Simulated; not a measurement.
# Pr4Sn2S10, PBE: a self-consistent calculation at fixed positions

Program: an electronic-structure code (development build), plane waves with its own PAW datasets. The cell is strained, with displaced atoms. It was generated, and needn't be a real material.

## Input

Lengths are in Å, energies in eV and positions fractional. Keys for the starting density, mixing and convergence are left out.

```yaml
crystal:
  lattice:
    - [7.806331, -0.084831, 0.306087]
    - [-0.121662, 10.815001, 0.471951]
    - [0.15447, 0.166072, 3.763131]
  atoms:
    - { symbol: Pr, position: [0.422415, 0.172749, 0.496915] }
    - { symbol: Pr, position: [0.536217, 0.842563, 0.476418] }
    - { symbol: Pr, position: [0.939761, 0.328598, 0.492965] }
    - { symbol: Pr, position: [0.061607, 0.672254, 0.511286] }
    - { symbol: Sn, position: [0.99128, 0.997914, 0.015068] }
    - { symbol: Sn, position: [0.493763, 0.510379, 0.973756] }
    - { symbol: S, position: [0.794342, 0.075466, 0.55311] }
    - { symbol: S, position: [0.194344, 0.908107, 0.482801] }
    - { symbol: S, position: [0.315609, 0.415713, 0.504445] }
    - { symbol: S, position: [0.667177, 0.559166, 0.489613] }
    - { symbol: S, position: [0.166298, 0.178672, 0.007767] }
    - { symbol: S, position: [0.853849, 0.798574, 0.023014] }
    - { symbol: S, position: [0.661881, 0.298634, 0.979176] }
    - { symbol: S, position: [0.353247, 0.687928, 0.00437] }
    - { symbol: S, position: [0.504129, 0.992773, 0.97836] }
    - { symbol: S, position: [0.990663, 0.49832, 0.997452] }
kpoints:
  mp_grid: { grid: [3, 2, 5], shift: [0.0, 0.0, 0.5] }
magnetization:
  spin_polarized: false
scf:
  occupations: { method: fermi_dirac }
  lower_state_search: "off"
hamiltonian:
  pseudopotentials: { kind: paw }
  xc: pbe
basis:
  ecutwfc: 420
```

## Result

- Free energy: -48824.1381 eV per cell, -3051.5086 eV per atom (its zero depends on the PAW datasets)
- Energy extrapolated to zero smearing: -48823.3168 eV per cell
- Valence electrons: 140
- k-points at the start of the run: 16
- Spin: not polarised

Electrons near each atom are the smooth valence density's integral over a sphere (radii in Å: Pr 1.40, Sn 1.40, S 1.32). The spheres may overlap, only waves up to 11 Å⁻¹ are summed, and the values aren't ionic charges.

| Atom | Electrons |
|---|---|
| Pr 1 | 10.51 |
| Pr 2 | 10.62 |
| Pr 3 | 10.50 |
| Pr 4 | 10.52 |
| Sn 5 | 12.41 |
| Sn 6 | 12.68 |
| S 7 | 5.37 |
| S 8 | 5.43 |
| S 9 | 5.43 |
| S 10 | 5.55 |
| S 11 | 5.52 |
| S 12 | 5.45 |
| S 13 | 5.40 |
| S 14 | 5.59 |
| S 15 | 5.63 |
| S 16 | 5.57 |

Long-wave Fourier components of the smooth valence density, as its integral over the cell times exp(-iG·r), in electrons:

| h k l | d, Å | Re | Im |
|---|---|---|---|
| 0 1 0 | 10.781 | 0.81 | 0.51 |
| 1 0 0 | 7.785 | -1.66 | -2.37 |
| 1 -1 0 | 6.396 | 4.01 | 0.23 |
| 1 1 0 | 6.231 | 7.15 | -0.66 |
| 0 2 0 | 5.390 | 8.61 | 0.22 |
| 1 -2 0 | 4.490 | 4.89 | 1.97 |
| 1 2 0 | 4.376 | -8.77 | 3.19 |
| 2 0 0 | 3.893 | 33.1 | 4.66 |
| 0 0 1 | 3.743 | -2.88 | 0.48 |
| 2 -1 0 | 3.694 | -9.78 | -3.95 |
| 0 1 1 | 3.638 | 1.81 | -0.84 |
| 2 1 0 | 3.630 | 7.94 | 4.93 |
| 0 3 0 | 3.594 | -1.50 | 3.55 |
| 1 0 1 | 3.486 | 0.26 | 0.54 |

This state isn't known to be the ground state.
